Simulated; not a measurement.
# In2O6B2, r2SCAN: a self-consistent calculation at fixed positions

Program: an electronic-structure code (development build), plane waves with its own PAW datasets. The cell is strained, with displaced atoms. It was generated, and needn't be a real material.

## Input

Lengths are in Å, energies in eV and positions fractional. Keys for the starting density, mixing and convergence are left out.

```yaml
crystal:
  lattice:
    - [2.328509, 4.083732, 0.04029]
    - [-2.348905, 4.095508, 0.108052]
    - [-2.414427, 1.460497, 5.116665]
  atoms:
    - { symbol: In, position: [0.996279, 0.985294, 0.001763] }
    - { symbol: In, position: [0.503405, 0.997287, 0.501725] }
    - { symbol: O, position: [0.967579, 0.776148, 0.749538] }
    - { symbol: O, position: [0.262402, 0.207547, 0.756294] }
    - { symbol: O, position: [0.53844, 0.508625, 0.743827] }
    - { symbol: O, position: [0.031849, 0.216947, 0.254309] }
    - { symbol: O, position: [0.749349, 0.779339, 0.24877] }
    - { symbol: O, position: [0.460578, 0.506856, 0.247948] }
    - { symbol: B, position: [0.244196, 0.494583, 0.75469] }
    - { symbol: B, position: [0.74873, 0.507846, 0.246914] }
kpoints:
  mp_grid: { grid: [5, 5, 4], shift: [0.5, 0.0, 0.0] }
magnetization:
  spin_polarized: false
scf:
  occupations: { method: fermi_dirac, width: 0.0302 }
  lower_state_search: "off"
hamiltonian:
  pseudopotentials: { kind: paw }
  xc: r2scan
basis:
  ecutwfc: 500
```

## Result

- Free energy: -14954.5667 eV per cell, -1495.4567 eV per atom (its zero depends on the PAW datasets)
- Energy extrapolated to zero smearing: -14954.5667 eV per cell
- Valence electrons: 68
- k-points at the start of the run: 51
- Spin: not polarised

Electrons near each atom are the smooth valence density's integral over a sphere (radii in Å: In 1.40, O 0.95, B 1.15). The spheres may overlap, only waves up to 11 Å⁻¹ are summed, and the values aren't ionic charges.

| Atom | Electrons |
|---|---|
| In 1 | 11.76 |
| In 2 | 11.80 |
| O 3 | 6.05 |
| O 4 | 6.02 |
| O 5 | 5.96 |
| O 6 | 5.99 |
| O 7 | 6.06 |
| O 8 | 6.01 |
| B 9 | 5.89 |
| B 10 | 6.09 |

Long-wave Fourier components of the smooth valence density, as the integral over the cell of the density times exp(-iG·r), in electrons:

| h k l | d, Å | Re | Im |
|---|---|---|---|
| 0 0 1 | 5.054 | 0.05 | -0.02 |
| 0 1 1 | 3.970 | 0.03 | 0.83 |
| 1 1 0 | 3.911 | -0.56 | 0.54 |
| 1 0 0 | 3.907 | -0.27 | 0.40 |
| 1 1 1 | 3.653 | 8.14 | 0.56 |
| 1 0 -1 | 3.584 | 8.57 | 0.32 |
| 0 1 0 | 3.521 | 8.11 | 1.55 |
| 0 1 2 | 2.834 | 22.3 | 0.44 |
| 1 0 1 | 2.758 | 20.7 | -0.58 |
| 1 1 -1 | 2.731 | 20.3 | 1.38 |
| 0 0 2 | 2.527 | -13.0 | -0.23 |
| 1 1 2 | 2.479 | 0.52 | 0.49 |
| 1 0 -2 | 2.436 | -0.36 | -0.30 |
| 0 1 -1 | 2.382 | 0.09 | 0.28 |

This state isn't known to be the ground state.
